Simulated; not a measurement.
# I2CH2, BLYP: a self-consistent calculation at fixed positions

Program: an electronic-structure code (development build), plane waves with its own PAW datasets. The cell is strained, with displaced atoms. It was generated, and needn't be a real material.

## Input

Lengths are in Å, energies in eV and positions fractional. Keys for the starting density, mixing and convergence are left out.

```yaml
crystal:
  lattice:
    - [-3.570112, 0.016678, 2.505657]
    - [3.560548, -0.036343, 2.490873]
    - [-0.051776, 6.662083, 2.471321]
  atoms:
    - { symbol: I, position: [0.098742, 0.103492, 0.273588] }
    - { symbol: I, position: [0.382758, 0.367701, 0.727997] }
    - { symbol: C, position: [0.012166, 0.033793, 0.984957] }
    - { symbol: H, position: [0.769465, 0.983808, 0.003803] }
    - { symbol: H, position: [0.992166, 0.784809, 0.005111] }
kpoints:
  mp_grid: { grid: [5, 5, 3], shift: [0.0, 0.5, 0.5] }
magnetization:
  spin_polarized: false
scf:
  occupations: { method: fermi_dirac, width: 0.0137 }
  lower_state_search: "off"
hamiltonian:
  pseudopotentials: { kind: paw }
  xc: blyp
basis:
  ecutwfc: 420
```

## Result

- Free energy: -15343.8572 eV per cell, -3068.7714 eV per atom (its zero depends on the PAW datasets)
- Energy extrapolated to zero smearing: -15343.8572 eV per cell
- Valence electrons: 40
- k-points at the start of the run: 38
- Spin: not polarised

Electrons near each atom are the smooth valence density's integral over a sphere (radii in Å: I 1.40, C 1.06, H 0.66). The spheres may overlap, only waves up to 11 Å⁻¹ are summed, and the values aren't ionic charges.

| Atom | Electrons |
|---|---|
| I 1 | 15.08 |
| I 2 | 15.16 |
| C 3 | 4.38 |
| H 4 | 1.03 |
| H 5 | 0.96 |

Long-wave Fourier components of the smooth valence density, as its integral over the cell times exp(-iG·r), in electrons:

| h k l | d, Å | Re | Im |
|---|---|---|---|
| 0 0 1 | 6.671 | 1.00 | 0.27 |
| 0 1 0 | 3.921 | 5.23 | -16.2 |
| 1 0 1 | 3.921 | 4.60 | -15.8 |
| 1 0 0 | 3.917 | 4.59 | -14.7 |
| 0 1 1 | 3.889 | 5.07 | -14.9 |
| 1 -1 0 | 3.565 | 25.8 | -0.35 |
| 0 0 2 | 3.336 | -17.4 | 0.65 |
| 1 -1 1 | 3.163 | 1.12 | 0.57 |
| 1 -1 -1 | 3.126 | -1.37 | 0.21 |
| 0 1 -1 | 3.031 | 1.40 | 16.8 |
| 1 0 2 | 3.017 | 2.22 | 17.6 |
| 1 0 -1 | 3.012 | 1.91 | 17.8 |
| 0 1 2 | 2.986 | 1.73 | 17.8 |
| 1 1 1 | 2.498 | -14.6 | -1.68 |

This state isn't known to be the ground state.
